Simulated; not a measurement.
# Li4Be2Si2O8, PBE: a self-consistent calculation at fixed positions

Program: an electronic-structure code (development build), plane waves with its own PAW datasets. The cell matches entry 9013066 of the Crystallography Open Database, at 1.033 times its volume per atom.

## Input

Lengths are in Å, energies in eV and positions fractional. Keys for the starting density, mixing and convergence are left out.

```yaml
crystal:
  lattice:
    - [4.730912, 0.0, 0.0]
    - [0.0, 5.00385, 0.0]
    - [-0.035694, 0.0, 6.196585]
  atoms:
    - { symbol: Li, position: [0.0, 0.162, 0.56] }
    - { symbol: Li, position: [0.5, 0.838, 0.06] }
    - { symbol: Li, position: [0.5, 0.325, 0.735] }
    - { symbol: Li, position: [0.0, 0.675, 0.235] }
    - { symbol: Be, position: [0.52, 0.33, 0.245] }
    - { symbol: Be, position: [0.02, 0.67, 0.745] }
    - { symbol: Si, position: [0.0, 0.17, 0.0] }
    - { symbol: Si, position: [0.5, 0.83, 0.5] }
    - { symbol: O, position: [0.355, 0.16, 0.05] }
    - { symbol: O, position: [0.855, 0.84, 0.55] }
    - { symbol: O, position: [0.42, 0.15, 0.455] }
    - { symbol: O, position: [0.92, 0.85, 0.955] }
    - { symbol: O, position: [0.42, 0.65, 0.235] }
    - { symbol: O, position: [0.92, 0.35, 0.735] }
    - { symbol: O, position: [0.845, 0.345, 0.205] }
    - { symbol: O, position: [0.345, 0.655, 0.705] }
kpoints:
  mp_grid: { grid: [4, 4, 3], shift: [0.5, 0.0, 0.0] }
magnetization:
  spin_polarized: false
scf:
  occupations: { method: fermi_dirac }
  lower_state_search: "off"
hamiltonian:
  pseudopotentials: { kind: paw }
  xc: pbe
basis:
  ecutwfc: 420
```

## Result

- Free energy: -6833.0729 eV per cell, -427.0671 eV per atom (its zero depends on the PAW datasets)
- Energy extrapolated to zero smearing: -6833.0729 eV per cell
- Valence electrons: 72
- k-points at the start of the run: 18
- Spin: not polarised

Electrons near each atom are the smooth valence density's integral over a sphere (radii in Å: Li 1.40, Be 1.31, Si 1.40, O 0.95). The spheres may overlap, only waves up to 11 Å⁻¹ are summed, and the values aren't ionic charges.

| Atom | Electrons |
|---|---|
| Li 1 | 5.47 |
| Li 2 | 5.47 |
| Li 3 | 3.71 |
| Li 4 | 3.71 |
| Be 5 | 4.49 |
| Be 6 | 4.49 |
| Si 7 | 5.65 |
| Si 8 | 5.65 |
| O 9 | 5.86 |
| O 10 | 5.86 |
| O 11 | 5.86 |
| O 12 | 5.86 |
| O 13 | 5.83 |
| O 14 | 5.83 |
| O 15 | 5.86 |
| O 16 | 5.86 |

Long-wave Fourier components of the smooth valence density, as its integral over the cell times exp(-iG·r), in electrons:

| h k l | d, Å | Re | Im |
|---|---|---|---|
| 0 1 0 | 5.004 | 1.10 | 0.00 |
| 0 1 1 | 3.893 | -1.23 | -0.94 |
| 0 1 -1 | 3.893 | 1.23 | -0.94 |
| 1 0 -1 | 3.771 | 3.33 | -7.91 |
| 1 0 1 | 3.750 | 2.24 | 5.72 |
| 1 1 0 | 3.438 | 0.31 | -0.43 |
| 1 -1 0 | 3.438 | -0.31 | 0.43 |
| 0 0 2 | 3.098 | -1.70 | -10.8 |
| 1 1 -1 | 3.011 | 3.73 | -4.56 |
| 1 -1 -1 | 3.011 | 3.73 | -4.56 |
| 1 1 1 | 3.001 | -3.34 | 0.06 |
| 1 -1 1 | 3.001 | -3.34 | 0.06 |
| 0 1 2 | 2.634 | 20.4 | 2.54 |
| 0 1 -2 | 2.634 | 20.4 | -2.54 |

This state isn't known to be the ground state.
